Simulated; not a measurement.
# Sm2Ta2O8, r2SCAN +U: a self-consistent calculation at fixed positions

Program: an electronic-structure code (development build), plane waves with its own PAW datasets. The cell is a known structure type with other elements put in, at an estimated volume. It was generated, and needn't be a real material.

## Input

Lengths are in Å, energies in eV and positions fractional. Keys for the starting density, mixing and convergence are left out.

```yaml
crystal:
  lattice:
    - [-0.42479, 0.0, 5.191489]
    - [5.514766, 0.0, 0.0]
    - [2.544988, 5.684737, 2.595744]
  atoms:
    - { symbol: Sm, position: [0.87922, 0.12922, 0.24156] }
    - { symbol: Sm, position: [0.12078, 0.87078, 0.75844] }
    - { symbol: Ta, position: [0.35381, 0.60381, 0.29238] }
    - { symbol: Ta, position: [0.64619, 0.39619, 0.70762] }
    - { symbol: O, position: [0.48739, 0.29209, 0.43102] }
    - { symbol: O, position: [0.08159, 0.77689, 0.43102] }
    - { symbol: O, position: [0.51261, 0.70791, 0.56898] }
    - { symbol: O, position: [0.91841, 0.22311, 0.56898] }
    - { symbol: O, position: [0.79063, 0.44823, 0.91134] }
    - { symbol: O, position: [0.29803, 0.14043, 0.91134] }
    - { symbol: O, position: [0.20937, 0.55177, 0.08866] }
    - { symbol: O, position: [0.70197, 0.85957, 0.08866] }
kpoints:
  mp_grid: { grid: [4, 4, 3], shift: [0.5, 0.5, 0.0] }
magnetization:
  spin_polarized: false
scf:
  occupations: { method: gaussian, width: 0.0923 }
hamiltonian:
  pseudopotentials: { kind: paw }
  xc: r2scan
  hubbard:
    projectors: all-electron-ortho-atomic
    sites: [{ species: Sm, l: f, u_eff: 5.73 }]
basis:
  ecutwfc: 500
```

## Result

- Free energy: -40959.0258 eV per cell, -3413.2521 eV per atom (its zero depends on the PAW datasets)
- Energy extrapolated to zero smearing: -40958.9866 eV per cell
- Valence electrons: 106
- k-points at the start of the run: 24
- Spin: not polarised

Electrons near each atom are the smooth valence density's integral over a sphere (radii in Å: Sm 1.40, Ta 1.40, O 0.95). The spheres may overlap, only waves up to 11 Å⁻¹ are summed, and the values aren't ionic charges.

| Atom | Electrons |
|---|---|
| Sm 1 | 13.51 |
| Sm 2 | 13.51 |
| Ta 3 | 11.89 |
| Ta 4 | 11.89 |
| O 5 | 5.78 |
| O 6 | 5.77 |
| O 7 | 5.78 |
| O 8 | 5.77 |
| O 9 | 5.78 |
| O 10 | 5.78 |
| O 11 | 5.78 |
| O 12 | 5.78 |

Eigenvalues of the Hubbard occupation matrices (for one spin):

- Sm 1 4f: 0.01 0.01 0.01 0.02 0.55 1.00 1.00
- Sm 2 4f: 0.01 0.01 0.01 0.02 0.55 1.00 1.00

Long-wave Fourier components of the smooth valence density, as the integral over the cell of the density times exp(-iG·r), in electrons:

| h k l | d, Å | Re | Im |
|---|---|---|---|
| 0 0 1 | 5.685 | -5.26 | 0.00 |
| 0 1 1 | 4.949 | 2.94 | 0.00 |
| 0 1 0 | 4.949 | -2.94 | 0.00 |
| 1 0 0 | 4.723 | 4.06 | 0.00 |
| 1 0 1 | 4.723 | 4.07 | 0.00 |
| 1 -1 1 | 3.237 | 32.6 | 0.00 |
| 1 -1 -1 | 3.237 | -32.6 | 0.00 |
| 0 1 2 | 3.120 | -1.27 | 0.00 |
| 0 1 -1 | 3.120 | 1.27 | 0.00 |
| 1 0 2 | 3.061 | 3.66 | 0.00 |
| 1 0 -1 | 3.061 | 3.69 | 0.00 |
| 1 1 0 | 3.059 | 29.7 | 0.00 |
| 1 1 2 | 3.059 | -29.7 | 0.00 |
| 0 0 2 | 2.842 | -7.57 | 0.00 |

This state isn't known to be the ground state. Spin polarisation was switched off, and a magnetic state may lie much lower.
